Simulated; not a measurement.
# Er2TbIn, a composed functional: a self-consistent calculation at fixed positions

Program: an electronic-structure code (development build), plane waves with its own PAW datasets. The cell is a known structure type with other elements put in, at an estimated volume. It was generated, and needn't be a real material.

## Input

Lengths are in Å, energies in eV and positions fractional. Keys for the starting density, mixing and convergence are left out.

```yaml
crystal:
  lattice:
    - [3.65523767, 0.0, 0.0]
    - [0.0, 3.65523767, 0.0]
    - [0.0, 0.0, 7.96050504]
  atoms:
    - { symbol: Er, position: [0.5, 0.5, 0.21628], spin: 3.0 }
    - { symbol: Er, position: [0.5, 0.5, 0.78372], spin: -3.0 }
    - { symbol: Tb, position: [0.0, 0.0, 0.0], spin: 6.0 }
    - { symbol: In, position: [0.0, 0.0, 0.5], spin: 0.0 }
kpoints:
  mp_grid: { grid: [3, 3, 1], shift: [0, 0, 0] }
magnetization:
  spin_polarized: true
scf:
  occupations: { method: fermi_dirac }
hamiltonian:
  pseudopotentials: { kind: paw }
  xc: { exchange: pbe, correlation: pbe, exx: { coeff: 0.059 } }
basis:
  ecutwfc: 420
```

## Result

The hybrid ran on the mesh above. Its free energy and density were then corrected to a 5×5×3 mesh, by adding the change that a PBE run showed between the two meshes.

- Free energy: -39714.8849 eV per cell, -9928.7212 eV per atom (its zero depends on the PAW datasets)
- Valence electrons: 76
- Spin: collinear
- Total spin moment of the cell: about 7.1 μB

Electrons near each atom are the smooth valence density's integral over a sphere (radii in Å: Er 1.40, Tb 1.40, In 1.40). The spheres may overlap, only waves up to 11 Å⁻¹ are summed, and the values aren't ionic charges. The spin moments are the program's own, from other spheres that don't overlap.

| Atom | Electrons | Spin moment, μB |
|---|---|---|
| Er 1 | 19.98 | 2.88 |
| Er 2 | 19.98 | -2.65 |
| Tb 3 | 17.04 | 6.33 |
| In 4 | 11.39 | 0.01 |

Long-wave Fourier components of the smooth valence density, as its integral over the cell times exp(-iG·r), in electrons:

| h k l | d, Å | Re | Im |
|---|---|---|---|
| 0 0 1 | 7.960 | 14.1 | 0.00 |
| 0 0 2 | 3.980 | -7.49 | -0.01 |
| 0 1 0 | 3.655 | -10.3 | 0.00 |
| 1 0 0 | 3.655 | -10.3 | 0.00 |
| 0 1 1 | 3.322 | -2.35 | 0.00 |
| 0 1 -1 | 3.322 | -2.35 | 0.00 |
| 1 0 1 | 3.322 | -2.35 | 0.00 |
| 1 0 -1 | 3.322 | -2.36 | 0.01 |
| 0 1 2 | 2.692 | 41.5 | 0.00 |
| 0 1 -2 | 2.692 | 41.5 | 0.00 |
| 1 0 2 | 2.692 | 41.6 | 0.00 |
| 1 0 -2 | 2.692 | 41.5 | 0.00 |
| 0 0 3 | 2.654 | -11.9 | -0.02 |
| 1 1 0 | 2.585 | 42.5 | 0.00 |

This state isn't known to be the ground state. An open f shell has many self-consistent states, and a run often ends in a higher one.
